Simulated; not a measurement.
# Li3AuO, PBE: a self-consistent calculation at fixed positions

Program: an electronic-structure code (development build), plane waves with its own PAW datasets. The cell is a known structure type with other elements put in, then strained and with its atoms displaced. It was generated, and needn't be a real material.

## Input

Lengths are in Å, energies in eV and positions fractional. Keys for the starting density, mixing and convergence are left out.

```yaml
crystal:
  lattice:
    - [3.854936, -0.010451, -0.001567]
    - [-0.010451, 3.819165, -0.054398]
    - [-0.001567, -0.054398, 3.857486]
  atoms:
    - { symbol: Li, position: [0.496519, 0.991566, 0.993043] }
    - { symbol: Li, position: [0.998952, 0.491494, 0.997263] }
    - { symbol: Li, position: [0.998358, 0.999774, 0.500406] }
    - { symbol: Au, position: [0.492153, 0.495497, 0.500237] }
    - { symbol: O, position: [0.998359, 0.982717, 0.999578] }
kpoints:
  mp_grid: { grid: [5, 5, 5], shift: [0.0, 0.5, 0.5] }
magnetization:
  spin_polarized: false
scf:
  occupations: { method: fermi_dirac }
  lower_state_search: "off"
hamiltonian:
  pseudopotentials: { kind: paw }
  xc: pbe
basis:
  ecutwfc: 420
```

## Result

- Free energy: -14334.2666 eV per cell, -2866.8533 eV per atom (its zero depends on the PAW datasets)
- Energy extrapolated to zero smearing: -14334.2664 eV per cell
- Valence electrons: 34
- k-points at the start of the run: 63
- Spin: not polarised

Electrons near each atom are the smooth valence density's integral over a sphere (radii in Å: Li 1.40, Au 1.40, O 0.95). The spheres may overlap, only waves up to 11 Å⁻¹ are summed, and the values aren't ionic charges.

| Atom | Electrons |
|---|---|
| Li 1 | 3.52 |
| Li 2 | 3.59 |
| Li 3 | 3.52 |
| Au 4 | 17.91 |
| O 5 | 5.66 |

Long-wave Fourier components of the smooth valence density, as its integral over the cell times exp(-iG·r), in electrons:

| h k l | d, Å | Re | Im |
|---|---|---|---|
| 0 0 1 | 3.856 | -6.72 | 0.18 |
| 1 0 0 | 3.855 | -6.70 | -0.65 |
| 0 1 0 | 3.818 | -6.70 | 0.16 |
| 0 1 -1 | 2.752 | 13.3 | 0.73 |
| 1 0 -1 | 2.728 | 13.2 | 0.58 |
| 1 0 1 | 2.725 | 13.2 | 0.48 |
| 1 -1 0 | 2.720 | 13.2 | -0.04 |
| 1 1 0 | 2.705 | 13.1 | 1.12 |
| 0 1 1 | 2.675 | 12.9 | 0.80 |
| 1 -1 1 | 2.244 | -9.79 | -0.48 |
| 1 1 -1 | 2.237 | -9.73 | -0.41 |
| 1 -1 -1 | 2.203 | -9.58 | -0.33 |
| 1 1 1 | 2.193 | -9.52 | -0.53 |
| 0 0 2 | 1.928 | 13.8 | 0.17 |

This state isn't known to be the ground state.
